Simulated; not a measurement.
# Ag6Sb2, HSE06: a self-consistent calculation at fixed positions

Program: an electronic-structure code (development build), plane waves with its own PAW datasets. The cell is strained, with displaced atoms. It was generated, and needn't be a real material.

## Input

Lengths are in Å, energies in eV and positions fractional. Keys for the starting density, mixing and convergence are left out.

```yaml
crystal:
  lattice:
    - [6.036007, -0.009374, 0.026586]
    - [-0.00759, 4.890964, 0.002274]
    - [0.023258, 0.002457, 5.295051]
  atoms:
    - { symbol: Ag, position: [0.241098, 0.954796, 0.886303] }
    - { symbol: Ag, position: [0.745767, 0.979452, 0.838061] }
    - { symbol: Ag, position: [0.713728, 0.46107, 0.179771] }
    - { symbol: Ag, position: [0.224409, 0.505307, 0.125655] }
    - { symbol: Sb, position: [0.022303, 0.96859, 0.303114] }
    - { symbol: Sb, position: [0.504617, 0.499097, 0.679377] }
    - { symbol: Ag, position: [0.980715, 0.478453, 0.649831] }
    - { symbol: Ag, position: [0.503492, 0.031684, 0.321408] }
kpoints:
  mp_grid: { grid: [2, 2, 2], shift: [0, 0, 0] }
magnetization:
  spin_polarized: false
scf:
  occupations: { method: fermi_dirac, width: 0.0195 }
hamiltonian:
  pseudopotentials: { kind: paw }
  xc: hse06
basis:
  ecutwfc: 420
```

## Result

The hybrid ran on the mesh above. Its free energy and density were then corrected to a 3×4×4 mesh, by adding the change that a PBE run showed between the two meshes.

- Free energy: -58539.4270 eV per cell, -7317.4284 eV per atom (its zero depends on the PAW datasets)
- Valence electrons: 144
- k-points at the start of the run: 8
- Spin: not polarised

Electrons near each atom are the smooth valence density's integral over a sphere (radii in Å: Ag 1.40, Sb 1.40). The spheres may overlap, only waves up to 11 Å⁻¹ are summed, and the values aren't ionic charges.

| Atom | Electrons |
|---|---|
| Ag 1 | 18.19 |
| Ag 2 | 18.04 |
| Ag 3 | 18.10 |
| Ag 4 | 18.16 |
| Sb 5 | 13.16 |
| Sb 6 | 13.10 |
| Ag 7 | 18.03 |
| Ag 8 | 18.11 |

Long-wave Fourier components of the smooth valence density, as its integral over the cell times exp(-iG·r), in electrons:

| h k l | d, Å | Re | Im |
|---|---|---|---|
| 1 0 0 | 6.036 | -0.87 | 0.83 |
| 0 0 1 | 5.295 | 13.6 | -3.84 |
| 0 1 0 | 4.891 | -0.67 | 0.15 |
| 1 0 1 | 3.998 | -3.58 | -1.33 |
| 1 0 -1 | 3.963 | 2.66 | -15.4 |
| 1 -1 0 | 3.806 | -13.4 | -6.17 |
| 1 1 0 | 3.794 | 0.08 | 2.03 |
| 0 1 1 | 3.595 | -0.80 | 5.39 |
| 0 1 -1 | 3.591 | 11.1 | 3.71 |
| 1 -1 1 | 3.097 | -7.17 | 4.97 |
| 1 1 1 | 3.093 | 11.2 | 0.07 |
| 1 -1 -1 | 3.083 | 13.2 | 0.36 |
| 1 1 -1 | 3.075 | 7.77 | 4.40 |
| 2 0 0 | 3.018 | -6.26 | -12.2 |

This state isn't known to be the ground state.
